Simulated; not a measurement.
# ErO4Bi2ClH, r2SCAN +U: a self-consistent calculation at fixed positions

Program: an electronic-structure code (development build), plane waves with its own PAW datasets. The cell is a crystal's, with a point defect. It was generated, and needn't be a real material.

## Input

Lengths are in Å, energies in eV and positions fractional. Keys for the starting density, mixing and convergence are left out.

```yaml
crystal:
  lattice:
    - [3.869042, 0.023841, -0.041792]
    - [0.023841, 3.861205, 0.056568]
    - [-0.096579, 0.130724, 8.716413]
  atoms:
    - { symbol: Er, position: [0.995049, 0.957133, 0.001966], spin: 3.0 }
    - { symbol: O, position: [0.491008, 0.990832, 0.855708] }
    - { symbol: O, position: [0.002238, 0.547718, 0.859477] }
    - { symbol: O, position: [0.471241, 0.995539, 0.146869] }
    - { symbol: O, position: [0.010115, 0.506604, 0.152333] }
    - { symbol: Bi, position: [0.499187, 0.504727, 0.716354] }
    - { symbol: Bi, position: [0.52648, 0.489336, 0.271749] }
    - { symbol: Cl, position: [0.968741, 0.944414, 0.500202] }
    - { symbol: H, position: [0.53104, 0.164317, 0.52276] }
kpoints:
  mp_grid: { grid: [5, 5, 2], shift: [0.0, 0.5, 0.0] }
magnetization:
  spin_polarized: true
scf:
  occupations: { method: fermi_dirac, width: 0.0347 }
hamiltonian:
  pseudopotentials: { kind: paw }
  xc: r2scan
  hubbard:
    sites: [{ species: Er, l: f, u_eff: 4.99 }]
    projectors: all-electron-ortho-atomic
total_charge: 1
basis:
  ecutwfc: 500
```

## Result

- Free energy: -40309.7372 eV per cell, -4478.8597 eV per atom (its zero depends on the PAW datasets)
- Energy extrapolated to zero smearing: -40309.7350 eV per cell
- Valence electrons: 83
- k-points at the start of the run: 26
- Spin: collinear
- Total spin moment of the cell: about 3.0 μB

Electrons near each atom are the smooth valence density's integral over a sphere (radii in Å: Er 1.40, O 0.95, Bi 1.40, Cl 1.28, H 0.66). The spheres may overlap, only waves up to 11 Å⁻¹ are summed, and the values aren't ionic charges. The spin moments are the program's own, from other spheres that don't overlap.

| Atom | Electrons | Spin moment, μB |
|---|---|---|
| Er 1 | 20.09 | 2.95 |
| O 2 | 5.66 | 0.00 |
| O 3 | 5.70 | 0.00 |
| O 4 | 5.71 | 0.00 |
| O 5 | 5.74 | 0.00 |
| Bi 6 | 12.57 | 0.00 |
| Bi 7 | 12.70 | 0.00 |
| Cl 8 | 6.12 | 0.00 |
| H 9 | 0.48 | 0.00 |

Eigenvalues of the Hubbard occupation matrices (spin up; spin down):

- Er 1 4f: 1.00 1.00 1.00 1.00 1.00 1.00 1.00; 0.01 0.01 0.02 0.99 1.00 1.00 1.00

Long-wave Fourier components of the smooth valence density, as its integral over the cell times exp(-iG·r), in electrons:

| h k l | d, Å | Re | Im |
|---|---|---|---|
| 0 0 1 | 8.712 | 22.8 | -0.63 |
| 0 0 2 | 4.356 | -2.18 | -1.84 |
| 1 0 0 | 3.868 | 1.25 | 1.50 |
| 0 1 0 | 3.860 | 1.50 | 7.15 |
| 0 1 1 | 3.568 | 12.7 | 5.02 |
| 1 0 -1 | 3.565 | 14.8 | -1.11 |
| 1 0 1 | 3.507 | 16.3 | -2.09 |
| 0 1 -1 | 3.490 | 16.2 | 4.33 |
| 0 1 2 | 2.933 | 30.3 | 4.91 |
| 1 0 -2 | 2.925 | 32.0 | -0.50 |
| 0 0 3 | 2.904 | 1.53 | 1.70 |
| 1 0 2 | 2.861 | 29.3 | 1.37 |
| 0 1 -2 | 2.847 | 31.5 | 3.55 |
| 1 1 0 | 2.750 | 12.9 | 5.65 |

This state isn't known to be the ground state. An open f shell has many self-consistent states, and a run often ends in a higher one.
